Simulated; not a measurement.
# O3NiHf2, PBE: a self-consistent calculation at fixed positions

Program: an electronic-structure code (development build), plane waves with its own PAW datasets. The cell is a known structure type with other elements put in, then strained and with its atoms displaced. It was generated, and needn't be a real material.

## Input

Lengths are in Å, energies in eV and positions fractional. Keys for the starting density, mixing and convergence are left out.

```yaml
crystal:
  lattice:
    - [0.049579, 3.217515, -0.003567]
    - [3.645147, 0.055827, -0.033097]
    - [1.900712, 1.643145, -5.750229]
  atoms:
    - { symbol: O, position: [0.99953, 0.483775, 0.99344] }
    - { symbol: Ni, position: [0.004677, 7.9e-05, 0.002531] }
    - { symbol: O, position: [0.163699, 0.160943, 0.672431] }
    - { symbol: O, position: [0.823919, 0.877843, 0.318391] }
    - { symbol: Hf, position: [0.354713, 0.330511, 0.294483] }
    - { symbol: Hf, position: [0.644742, 0.626435, 0.710377] }
kpoints:
  mp_grid: { grid: [6, 5, 3], shift: [0.0, 0.5, 0.5] }
magnetization:
  spin_polarized: false
scf:
  occupations: { method: fermi_dirac }
  lower_state_search: "off"
hamiltonian:
  pseudopotentials: { kind: paw }
  xc: pbe
basis:
  ecutwfc: 420
```

## Result

- Free energy: -38986.1836 eV per cell, -6497.6973 eV per atom (its zero depends on the PAW datasets)
- Energy extrapolated to zero smearing: -38986.1096 eV per cell
- Valence electrons: 88
- k-points at the start of the run: 46
- Spin: not polarised

Electrons near each atom are the smooth valence density's integral over a sphere (radii in Å: O 0.95, Ni 1.38, Hf 1.40). The spheres may overlap, only waves up to 11 Å⁻¹ are summed, and the values aren't ionic charges.

| Atom | Electrons |
|---|---|
| O 1 | 5.87 |
| Ni 2 | 19.22 |
| O 3 | 5.72 |
| O 4 | 5.75 |
| Hf 5 | 24.07 |
| Hf 6 | 24.02 |

Long-wave Fourier components of the smooth valence density, as its integral over the cell times exp(-iG·r), in electrons:

| h k l | d, Å | Re | Im |
|---|---|---|---|
| 0 0 1 | 5.731 | 5.24 | 0.01 |
| 0 1 1 | 3.491 | -9.47 | -4.10 |
| 0 1 0 | 3.454 | -6.62 | -4.28 |
| 1 0 1 | 3.098 | 2.01 | 0.21 |
| 1 0 0 | 3.095 | 0.86 | -0.26 |
| 0 0 2 | 2.866 | -16.6 | 0.54 |
| 0 1 2 | 2.661 | 30.1 | 2.48 |
| 0 1 -1 | 2.613 | 30.0 | 5.58 |
| 1 0 2 | 2.463 | 36.1 | -1.97 |
| 1 0 -1 | 2.458 | 35.9 | 0.07 |
| 1 1 1 | 2.449 | 45.4 | 2.11 |
| 1 -1 0 | 2.375 | 44.0 | -2.69 |
| 1 1 2 | 2.263 | -2.55 | -2.08 |
| 1 1 0 | 2.241 | -1.88 | -1.53 |

This state isn't known to be the ground state.
